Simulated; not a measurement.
# NaBr6YCs2, PBE: a self-consistent calculation at fixed positions

Program: an electronic-structure code (development build), plane waves with its own PAW datasets. The cell matches entry 4344488 of the Crystallography Open Database, at 1.024 times its volume per atom.

## Input

Lengths are in Å, energies in eV and positions fractional. Keys for the starting density, mixing and convergence are left out.

```yaml
crystal:
  lattice:
    - [0.0, 5.697606, 5.697606]
    - [5.697606, 0.0, 5.697606]
    - [5.697606, 5.697606, 0.0]
  atoms:
    - { symbol: Na, position: [0.5, 0.5, 0.5] }
    - { symbol: Br, position: [0.7554, 0.2446, 0.2446] }
    - { symbol: Br, position: [0.2446, 0.7554, 0.2446] }
    - { symbol: Br, position: [0.2446, 0.7554, 0.7554] }
    - { symbol: Br, position: [0.7554, 0.2446, 0.7554] }
    - { symbol: Br, position: [0.2446, 0.2446, 0.7554] }
    - { symbol: Br, position: [0.7554, 0.7554, 0.2446] }
    - { symbol: "Y", position: [0.0, 0.0, 0.0] }
    - { symbol: Cs, position: [0.25, 0.25, 0.25] }
    - { symbol: Cs, position: [0.75, 0.75, 0.75] }
kpoints:
  mp_grid: { grid: [3, 3, 3], shift: [0.0, 0.0, 0.0] }
magnetization:
  spin_polarized: false
scf:
  occupations: { method: fermi_dirac, width: 0.0134 }
  lower_state_search: "off"
hamiltonian:
  pseudopotentials: { kind: paw }
  xc: pbe
basis:
  ecutwfc: 420
```

## Result

- Free energy: -33394.3073 eV per cell, -3339.4307 eV per atom (its zero depends on the PAW datasets)
- Energy extrapolated to zero smearing: -33394.3073 eV per cell
- Valence electrons: 80
- k-points at the start of the run: 4
- Spin: not polarised

Electrons near each atom are the smooth valence density's integral over a sphere (radii in Å: Na 1.40, Br 1.40, Y 1.40, Cs 1.40). The spheres may overlap, only waves up to 11 Å⁻¹ are summed, and the values aren't ionic charges.

| Atom | Electrons |
|---|---|
| Na 1 | 8.25 |
| Br 2 | 6.12 |
| Br 3 | 6.12 |
| Br 4 | 6.12 |
| Br 5 | 6.12 |
| Br 6 | 6.12 |
| Br 7 | 6.12 |
| Y 8 | 8.79 |
| Cs 9 | 6.67 |
| Cs 10 | 6.67 |

Long-wave Fourier components of the smooth valence density, as its integral over the cell times exp(-iG·r), in electrons:

| h k l | d, Å | Re | Im |
|---|---|---|---|
| 0 0 1 | 6.579 | 1.98 | 0.00 |
| 0 1 0 | 6.579 | 1.98 | 0.00 |
| 1 0 0 | 6.579 | 1.98 | 0.00 |
| 1 1 1 | 6.579 | 1.98 | 0.00 |
| 0 1 1 | 5.698 | 14.9 | 0.00 |
| 1 0 1 | 5.698 | 14.9 | 0.00 |
| 1 1 0 | 5.698 | 14.9 | 0.00 |
| 0 1 -1 | 4.029 | 14.7 | 0.00 |
| 1 0 -1 | 4.029 | 14.7 | 0.00 |
| 1 1 2 | 4.029 | 14.7 | 0.00 |
| 1 -1 0 | 4.029 | 14.7 | 0.00 |
| 1 2 1 | 4.029 | 14.7 | 0.00 |
| 2 1 1 | 4.029 | 14.7 | 0.00 |
| 0 1 2 | 3.436 | -1.27 | 0.00 |

This state isn't known to be the ground state.
